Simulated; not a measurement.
# MgRh5As4, r2SCAN: a self-consistent calculation at fixed positions

Program: an electronic-structure code (development build), plane waves with its own PAW datasets. The cell is a crystal's, with a point defect. It was generated, and needn't be a real material.

## Input

Lengths are in Å, energies in eV and positions fractional. Keys for the starting density, mixing and convergence are left out.

```yaml
crystal:
  lattice:
    - [3.658224, 6.297802, 0.010545]
    - [-3.635994, 6.284968, 0.000971]
    - [0.004756, 0.003303, 3.621682]
  atoms:
    - { symbol: Mg, position: [0.004659, 0.005794, 0.990483] }
    - { symbol: Rh, position: [0.535784, 0.94983, 0.993242] }
    - { symbol: Rh, position: [0.921141, 0.535068, 0.032198] }
    - { symbol: Rh, position: [0.185457, 0.629699, 0.501517] }
    - { symbol: Rh, position: [0.614229, 0.201122, 0.493918] }
    - { symbol: Rh, position: [0.206556, 0.212464, 0.51618] }
    - { symbol: As, position: [0.336404, 0.322776, 0.997544] }
    - { symbol: As, position: [0.795449, 0.366677, 0.521308] }
    - { symbol: As, position: [0.362734, 0.851773, 0.472491] }
    - { symbol: As, position: [0.827417, 0.838271, 0.499758] }
kpoints:
  mp_grid: { grid: [3, 3, 5], shift: [0.5, 0.5, 0.0] }
magnetization:
  spin_polarized: false
scf:
  occupations: { method: gaussian, width: 0.0145 }
  lower_state_search: "off"
hamiltonian:
  pseudopotentials: { kind: paw }
  xc: r2scan
basis:
  ecutwfc: 500
```

## Result

- Free energy: -53465.0233 eV per cell, -5346.5023 eV per atom (its zero depends on the PAW datasets)
- Energy extrapolated to zero smearing: -53465.0232 eV per cell
- Valence electrons: 155
- k-points at the start of the run: 23
- Spin: not polarised

Electrons near each atom are the smooth valence density's integral over a sphere (radii in Å: Mg 1.40, Rh 1.40, As 1.40). The spheres may overlap, only waves up to 11 Å⁻¹ are summed, and the values aren't ionic charges.

| Atom | Electrons |
|---|---|
| Mg 1 | 8.86 |
| Rh 2 | 16.53 |
| Rh 3 | 16.25 |
| Rh 4 | 16.40 |
| Rh 5 | 16.73 |
| Rh 6 | 16.69 |
| As 7 | 14.73 |
| As 8 | 14.35 |
| As 9 | 14.36 |
| As 10 | 14.61 |

Long-wave Fourier components of the smooth valence density, as its integral over the cell times exp(-iG·r), in electrons:

| h k l | d, Å | Re | Im |
|---|---|---|---|
| 1 0 0 | 6.320 | 0.49 | -5.13 |
| 0 1 0 | 6.301 | 6.40 | -10.2 |
| 1 1 0 | 6.291 | -25.9 | 12.7 |
| 1 -1 0 | 3.647 | -21.1 | -7.74 |
| 2 1 0 | 3.642 | 4.32 | 0.57 |
| 1 2 0 | 3.631 | -0.02 | -2.26 |
| 0 0 1 | 3.622 | -26.9 | -0.86 |
| 2 0 0 | 3.160 | -13.4 | 12.5 |
| 0 2 0 | 3.150 | -8.49 | 16.2 |
| 1 0 1 | 3.147 | 0.26 | 1.08 |
| 2 2 0 | 3.146 | -5.12 | 0.76 |
| 0 1 -1 | 3.142 | -4.17 | -0.85 |
| 1 1 1 | 3.141 | -22.0 | 0.21 |
| 0 1 1 | 3.138 | 3.00 | 1.33 |

This state isn't known to be the ground state.
